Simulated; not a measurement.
# K3Au3Sb2, r2SCAN: a self-consistent calculation at fixed positions

Program: an electronic-structure code (development build), plane waves with its own PAW datasets. The cell is strained, with displaced atoms. It was generated, and needn't be a real material.

## Input

Lengths are in Å, energies in eV and positions fractional. Keys for the starting density, mixing and convergence are left out.

```yaml
crystal:
  lattice:
    - [6.557541, -0.074343, 0.186821]
    - [-3.343153, 5.528909, -0.164563]
    - [-3.084012, 1.772662, 6.864377]
  atoms:
    - { symbol: K, position: [0.497547, 0.490358, 0.500882] }
    - { symbol: Au, position: [0.509126, 0.997767, 0.999998] }
    - { symbol: Au, position: [0.006129, 0.49435, 0.005241] }
    - { symbol: Au, position: [0.501029, 0.496952, 0.001379] }
    - { symbol: Sb, position: [0.237955, 0.752484, 0.729302] }
    - { symbol: Sb, position: [0.763931, 0.24528, 0.279065] }
    - { symbol: K, position: [0.075077, 0.923156, 0.24233] }
    - { symbol: K, position: [0.915782, 0.079125, 0.75702] }
kpoints:
  mp_grid: { grid: [4, 4, 3], shift: [0.0, 0.5, 0.5] }
magnetization:
  spin_polarized: false
scf:
  occupations: { method: fermi_dirac }
  lower_state_search: "off"
hamiltonian:
  pseudopotentials: { kind: paw }
  xc: r2scan
basis:
  ecutwfc: 500
```

## Result

- Free energy: -57120.3596 eV per cell, -7140.0449 eV per atom (its zero depends on the PAW datasets)
- Energy extrapolated to zero smearing: -57120.3593 eV per cell
- Valence electrons: 114
- k-points at the start of the run: 24
- Spin: not polarised

Electrons near each atom are the smooth valence density's integral over a sphere (radii in Å: K 1.40, Au 1.40, Sb 1.40). The spheres may overlap, only waves up to 11 Å⁻¹ are summed, and the values aren't ionic charges.

| Atom | Electrons |
|---|---|
| K 1 | 7.79 |
| Au 2 | 17.88 |
| Au 3 | 17.91 |
| Au 4 | 17.79 |
| Sb 5 | 13.25 |
| Sb 6 | 13.23 |
| K 7 | 7.84 |
| K 8 | 7.84 |

Long-wave Fourier components of the smooth valence density, as its integral over the cell times exp(-iG·r), in electrons:

| h k l | d, Å | Re | Im |
|---|---|---|---|
| 0 0 1 | 6.971 | 40.7 | -0.57 |
| 1 0 0 | 5.433 | -8.82 | 0.66 |
| 1 -1 -1 | 5.393 | -9.67 | 2.26 |
| 0 1 0 | 5.343 | -10.2 | -1.18 |
| 1 -1 0 | 5.130 | -25.8 | 2.21 |
| 1 0 -1 | 4.842 | -25.7 | 0.63 |
| 0 1 1 | 4.810 | -25.6 | 0.81 |
| 1 0 1 | 3.885 | 7.37 | -0.76 |
| 0 1 -1 | 3.835 | 7.69 | -0.02 |
| 1 -1 -2 | 3.728 | 6.95 | 1.43 |
| 0 0 2 | 3.485 | 14.9 | -0.20 |
| 1 -1 1 | 3.476 | -22.5 | 1.62 |
| 0 1 2 | 3.287 | -21.5 | 0.05 |
| 1 0 -2 | 3.286 | -22.5 | 0.78 |

This state isn't known to be the ground state.
